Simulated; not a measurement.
# Be2Se2, PBE: a self-consistent calculation at fixed positions

Program: an electronic-structure code (development build), plane waves with its own PAW datasets. The cell is strained, with displaced atoms. It was generated, and needn't be a real material.

## Input

Lengths are in Å, energies in eV and positions fractional. Keys for the starting density, mixing and convergence are left out.

```yaml
crystal:
  lattice:
    - [-2.565678, -0.007912, 2.570091]
    - [2.507507, 0.018977, 2.51192]
    - [0.026889, 5.018214, 0.011065]
  atoms:
    - { symbol: Be, position: [0.01255, 0.985434, 0.999029] }
    - { symbol: Be, position: [0.478366, 0.486633, 0.50705] }
    - { symbol: Se, position: [0.990135, 0.504829, 0.239799] }
    - { symbol: Se, position: [0.534761, 0.028396, 0.755436] }
kpoints:
  mp_grid: { grid: [5, 5, 4], shift: [0.5, 0.5, 0.5] }
magnetization:
  spin_polarized: false
scf:
  occupations: { method: methfessel_paxton, width: 0.1221 }
  lower_state_search: "off"
hamiltonian:
  pseudopotentials: { kind: paw }
  xc: pbe
basis:
  ecutwfc: 420
```

## Result

- Free energy: -11126.5246 eV per cell, -2781.6312 eV per atom (its zero depends on the PAW datasets)
- Energy extrapolated to zero smearing: -11126.5246 eV per cell
- Valence electrons: 36
- k-points at the start of the run: 50
- Spin: not polarised

Electrons near each atom are the smooth valence density's integral over a sphere (radii in Å: Be 1.31, Se 1.40). The spheres may overlap, only waves up to 11 Å⁻¹ are summed, and the values aren't ionic charges.

| Atom | Electrons |
|---|---|
| Be 1 | 2.41 |
| Be 2 | 2.25 |
| Se 3 | 15.34 |
| Se 4 | 15.37 |

Long-wave Fourier components of the smooth valence density, as its integral over the cell times exp(-iG·r), in electrons:

| h k l | d, Å | Re | Im |
|---|---|---|---|
| 0 0 1 | 5.018 | 1.36 | 0.07 |
| 1 0 0 | 3.631 | 0.27 | 3.21 |
| 0 1 0 | 3.549 | -0.17 | -1.77 |
| 1 0 -1 | 2.948 | 3.10 | 21.5 |
| 1 0 1 | 2.936 | -0.26 | -21.2 |
| 0 1 1 | 2.912 | 2.96 | 21.3 |
| 0 1 -1 | 2.883 | -1.53 | -21.0 |
| 1 1 0 | 2.541 | -18.0 | 3.54 |
| 1 -1 0 | 2.536 | -18.7 | -0.56 |
| 0 0 2 | 2.509 | -18.5 | -0.62 |
| 1 -1 -1 | 2.273 | 0.30 | -0.02 |
| 1 1 1 | 2.271 | -4.50 | 0.74 |
| 1 1 -1 | 2.262 | 2.84 | -0.61 |
| 1 -1 1 | 2.254 | -1.99 | -0.08 |

This state isn't known to be the ground state.
